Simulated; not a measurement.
# Li2SnCu, PBEsol: a self-consistent calculation at fixed positions

Program: an electronic-structure code (development build), plane waves with its own PAW datasets. The cell is strained, with displaced atoms. It was generated, and needn't be a real material.

## Input

Lengths are in Å, energies in eV and positions fractional. Keys for the starting density, mixing and convergence are left out.

```yaml
crystal:
  lattice:
    - [-0.038329, 3.061479, 3.191389]
    - [3.098615, -0.054044, 3.207105]
    - [3.095196, 3.073775, -0.050625]
  atoms:
    - { symbol: Li, position: [0.489501, 0.489362, 0.50018] }
    - { symbol: Sn, position: [0.022249, 0.018565, 0.978654] }
    - { symbol: Cu, position: [0.78276, 0.756423, 0.74908] }
    - { symbol: Li, position: [0.239531, 0.269382, 0.232574] }
kpoints:
  mp_grid: { grid: [5, 5, 5], shift: [0.0, 0.5, 0.5] }
magnetization:
  spin_polarized: false
scf:
  occupations: { method: fermi_dirac }
  lower_state_search: "off"
hamiltonian:
  pseudopotentials: { kind: paw }
  xc: pbesol
basis:
  ecutwfc: 420
```

## Result

- Free energy: -12945.7981 eV per cell, -3236.4495 eV per atom (its zero depends on the PAW datasets)
- Energy extrapolated to zero smearing: -12945.7753 eV per cell
- Valence electrons: 39
- k-points at the start of the run: 63
- Spin: not polarised

Electrons near each atom are the smooth valence density's integral over a sphere (radii in Å: Li 1.40, Sn 1.40, Cu 1.40). The spheres may overlap, only waves up to 11 Å⁻¹ are summed, and the values aren't ionic charges.

| Atom | Electrons |
|---|---|
| Li 1 | 2.78 |
| Sn 2 | 12.37 |
| Cu 3 | 18.51 |
| Li 4 | 2.91 |

Long-wave Fourier components of the smooth valence density, as the integral over the cell of the density times exp(-iG·r), in electrons:

| h k l | d, Å | Re | Im |
|---|---|---|---|
| 0 1 0 | 3.658 | 7.76 | 12.4 |
| 0 0 1 | 3.651 | 7.49 | 15.0 |
| 1 0 0 | 3.634 | 10.7 | 11.9 |
| 1 1 1 | 3.575 | 3.40 | -14.6 |
| 1 1 0 | 3.224 | -6.21 | 1.84 |
| 0 1 1 | 3.116 | -6.37 | 0.80 |
| 1 0 1 | 3.094 | -6.06 | 2.68 |
| 0 1 -1 | 2.256 | 21.3 | -2.32 |
| 1 0 -1 | 2.253 | 21.0 | -4.19 |
| 1 2 1 | 2.228 | 20.6 | -4.60 |
| 1 -1 0 | 2.211 | 21.0 | -1.85 |
| 2 1 1 | 2.209 | 19.7 | -6.30 |
| 1 1 2 | 2.181 | 20.6 | -2.30 |
| 1 1 -1 | 1.946 | 5.69 | 7.18 |

This state isn't known to be the ground state.
